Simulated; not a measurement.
# SrO6GeTe, a composed functional: a self-consistent calculation at fixed positions

Program: an electronic-structure code (development build), plane waves with its own PAW datasets. The cell matches entry 1522217 of the Crystallography Open Database, at 0.988 times its volume per atom.

## Input

Lengths are in Å, energies in eV and positions fractional. Keys for the starting density, mixing and convergence are left out.

```yaml
crystal:
  lattice:
    - [2.522626, 4.369316, 0.0]
    - [-2.522626, 4.369316, 0.0]
    - [0.0, 0.0, 5.382169]
  atoms:
    - { symbol: Sr, position: [0.0, 0.0, 0.0] }
    - { symbol: O, position: [0.38, 0.625, 0.3111] }
    - { symbol: O, position: [0.995, 0.38, 0.3111] }
    - { symbol: O, position: [0.625, 0.995, 0.3111] }
    - { symbol: O, position: [0.995, 0.625, 0.6889] }
    - { symbol: O, position: [0.625, 0.38, 0.6889] }
    - { symbol: O, position: [0.38, 0.995, 0.6889] }
    - { symbol: Ge, position: [0.6667, 0.6666, 0.5] }
    - { symbol: Te, position: [0.3333, 0.3334, 0.5] }
kpoints:
  mp_grid: { grid: [4, 4, 4], shift: [0.0, 0.0, 0.0] }
magnetization:
  spin_polarized: false
scf:
  occupations: { method: cold, width: 0.0505 }
  lower_state_search: "off"
hamiltonian:
  pseudopotentials: { kind: paw }
  xc: { exchange: pbe, correlation: vwn5 }
basis:
  ecutwfc: 420
```

## Result

- Free energy: -18410.5766 eV per cell, -2045.6196 eV per atom (its zero depends on the PAW datasets)
- Energy extrapolated to zero smearing: -18410.5766 eV per cell
- Valence electrons: 76
- k-points at the start of the run: 24
- Spin: not polarised

Electrons near each atom are the smooth valence density's integral over a sphere (radii in Å: Sr 1.40, O 0.95, Ge 1.40, Te 1.40). The spheres may overlap, only waves up to 11 Å⁻¹ are summed, and the values aren't ionic charges.

| Atom | Electrons |
|---|---|
| Sr 1 | 8.00 |
| O 2 | 5.87 |
| O 3 | 5.87 |
| O 4 | 5.87 |
| O 5 | 5.87 |
| O 6 | 5.87 |
| O 7 | 5.87 |
| Ge 8 | 14.85 |
| Te 9 | 15.63 |

Long-wave Fourier components of the smooth valence density, as its integral over the cell times exp(-iG·r), in electrons:

| h k l | d, Å | Re | Im |
|---|---|---|---|
| 0 0 1 | 5.382 | -29.9 | 0.00 |
| 0 1 0 | 4.369 | -9.48 | 0.15 |
| 1 0 0 | 4.369 | -9.47 | 0.15 |
| 1 1 0 | 4.369 | -9.47 | -0.15 |
| 0 1 1 | 3.392 | 16.9 | -0.24 |
| 0 1 -1 | 3.392 | 16.9 | -0.24 |
| 1 0 1 | 3.392 | 16.9 | -0.24 |
| 1 0 -1 | 3.392 | 16.9 | -0.24 |
| 1 1 1 | 3.392 | 16.9 | 0.24 |
| 1 1 -1 | 3.392 | 16.9 | 0.24 |
| 0 0 2 | 2.691 | 3.20 | 0.00 |
| 1 2 0 | 2.523 | 8.89 | 0.00 |
| 1 -1 0 | 2.523 | 8.89 | 0.00 |
| 2 1 0 | 2.523 | 8.89 | 0.00 |

This state isn't known to be the ground state.
